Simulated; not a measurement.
# S6P2Ag2, PBE: a self-consistent calculation at fixed positions

Program: an electronic-structure code (development build), plane waves with its own PAW datasets. The cell is strained, with displaced atoms. It was generated, and needn't be a real material.

## Input

Lengths are in Å, energies in eV and positions fractional. Keys for the starting density, mixing and convergence are left out.

```yaml
crystal:
  lattice:
    - [5.403113, 3.257201, -0.088323]
    - [5.518057, -3.441327, -0.12159]
    - [1.68767, -3.400657, -5.630423]
  atoms:
    - { symbol: S, position: [0.166368, 0.15644, 0.022343] }
    - { symbol: S, position: [0.813234, 0.85349, 0.959563] }
    - { symbol: P, position: [0.335379, 0.917149, 0.420758] }
    - { symbol: P, position: [0.634316, 0.077638, 0.585723] }
    - { symbol: S, position: [0.2997, 0.198575, 0.489008] }
    - { symbol: S, position: [0.725877, 0.786474, 0.505442] }
    - { symbol: S, position: [0.277832, 0.689345, 0.63914] }
    - { symbol: S, position: [0.710319, 0.337646, 0.375152] }
    - { symbol: Ag, position: [0.261535, 0.711222, 0.014572] }
    - { symbol: Ag, position: [0.67548, 0.337379, 0.955103] }
kpoints:
  mp_grid: { grid: [4, 4, 3], shift: [0.0, 0.5, 0.5] }
magnetization:
  spin_polarized: false
scf:
  occupations: { method: fermi_dirac }
  lower_state_search: "off"
hamiltonian:
  pseudopotentials: { kind: paw }
  xc: pbe
basis:
  ecutwfc: 420
```

## Result

- Free energy: -22102.3523 eV per cell, -2210.2352 eV per atom (its zero depends on the PAW datasets)
- Energy extrapolated to zero smearing: -22102.3521 eV per cell
- Valence electrons: 84
- k-points at the start of the run: 24
- Spin: not polarised

Electrons near each atom are the smooth valence density's integral over a sphere (radii in Å: S 1.32, P 1.39, Ag 1.40). The spheres may overlap, only waves up to 11 Å⁻¹ are summed, and the values aren't ionic charges.

| Atom | Electrons |
|---|---|
| S 1 | 5.21 |
| S 2 | 5.35 |
| P 3 | 6.02 |
| P 4 | 6.17 |
| S 5 | 5.96 |
| S 6 | 5.56 |
| S 7 | 5.99 |
| S 8 | 5.61 |
| Ag 9 | 18.00 |
| Ag 10 | 17.98 |

Long-wave Fourier components of the smooth valence density, as the integral over the cell of the density times exp(-iG·r), in electrons:

| h k l | d, Å | Re | Im |
|---|---|---|---|
| 0 0 1 | 5.581 | 20.0 | 3.87 |
| 0 1 1 | 5.477 | -13.0 | 0.76 |
| 1 0 0 | 5.306 | -12.6 | -1.69 |
| 1 1 0 | 5.213 | 27.0 | 1.09 |
| 0 1 0 | 4.767 | -3.01 | 2.23 |
| 1 0 -1 | 4.700 | 5.81 | -0.25 |
| 1 1 1 | 4.541 | 24.6 | 4.18 |
| 0 1 2 | 3.393 | 8.96 | -0.73 |
| 1 -1 -1 | 3.348 | -12.2 | -3.68 |
| 1 1 -1 | 3.346 | 29.4 | -1.19 |
| 1 0 1 | 3.334 | -2.98 | -3.30 |
| 1 2 1 | 3.244 | -16.1 | -0.37 |
| 2 1 0 | 3.152 | -10.6 | -2.15 |
| 0 1 -1 | 2.900 | -8.91 | 2.68 |

This state isn't known to be the ground state.
